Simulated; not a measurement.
# Zn2Si2Cl2, a composed functional: a self-consistent calculation at fixed positions

Program: an electronic-structure code (development build), plane waves with its own PAW datasets. The cell is a known structure type with other elements put in, at an estimated volume. It was generated, and needn't be a real material.

## Input

Lengths are in Å, energies in eV and positions fractional. Keys for the starting density, mixing and convergence are left out.

```yaml
crystal:
  lattice:
    - [3.723646, 0.0, 0.0]
    - [0.0, 3.723646, 0.0]
    - [0.0, 0.0, 7.054825]
  atoms:
    - { symbol: Zn, position: [0.0, 0.5, 0.171] }
    - { symbol: Zn, position: [0.5, 0.0, 0.829] }
    - { symbol: Si, position: [0.0, 0.0, 0.0] }
    - { symbol: Si, position: [0.5, 0.5, 0.0] }
    - { symbol: Cl, position: [0.0, 0.5, 0.65] }
    - { symbol: Cl, position: [0.5, 0.0, 0.35] }
kpoints:
  mp_grid: { grid: [3, 3, 2], shift: [0, 0, 0] }
magnetization:
  spin_polarized: false
scf:
  occupations: { method: fermi_dirac }
hamiltonian:
  pseudopotentials: { kind: paw }
  xc:
    exchange: pbe
    correlation: pbe
    exx: { coeff: 0.173, omega: 0.169 }
basis:
  ecutwfc: 420
```

## Result

The hybrid ran on the mesh above. Its free energy and density were then corrected to a 5×5×3 mesh, by adding the change that a PBE run showed between the two meshes.

- Free energy: -10066.2613 eV per cell, -1677.7102 eV per atom (its zero depends on the PAW datasets)
- Valence electrons: 46
- k-points at the start of the run: 6
- Spin: not polarised

Electrons near each atom are the smooth valence density's integral over a sphere (radii in Å: Zn 1.40, Si 1.40, Cl 1.28). The spheres may overlap, only waves up to 11 Å⁻¹ are summed, and the values aren't ionic charges.

| Atom | Electrons |
|---|---|
| Zn 1 | 11.87 |
| Zn 2 | 11.87 |
| Si 3 | 3.99 |
| Si 4 | 3.99 |
| Cl 5 | 6.17 |
| Cl 6 | 6.17 |

Long-wave Fourier components of the smooth valence density, as its integral over the cell times exp(-iG·r), in electrons:

| h k l | d, Å | Re | Im |
|---|---|---|---|
| 0 0 1 | 7.055 | 9.54 | 0.00 |
| 0 0 2 | 3.527 | -9.16 | 0.00 |
| 0 1 1 | 3.293 | 0.00 | 8.96 |
| 0 1 -1 | 3.293 | 0.00 | -8.96 |
| 1 0 1 | 3.293 | 0.00 | -8.96 |
| 1 0 -1 | 3.293 | 0.00 | 8.96 |
| 1 1 0 | 2.633 | -19.8 | 0.00 |
| 1 -1 0 | 2.633 | -19.8 | 0.00 |
| 0 1 2 | 2.561 | 0.00 | 18.2 |
| 0 1 -2 | 2.561 | 0.00 | -18.2 |
| 1 0 2 | 2.561 | 0.00 | -18.2 |
| 1 0 -2 | 2.561 | 0.00 | 18.2 |
| 1 1 1 | 2.467 | -3.35 | 0.00 |
| 1 1 -1 | 2.467 | -3.35 | 0.00 |

This state isn't known to be the ground state.
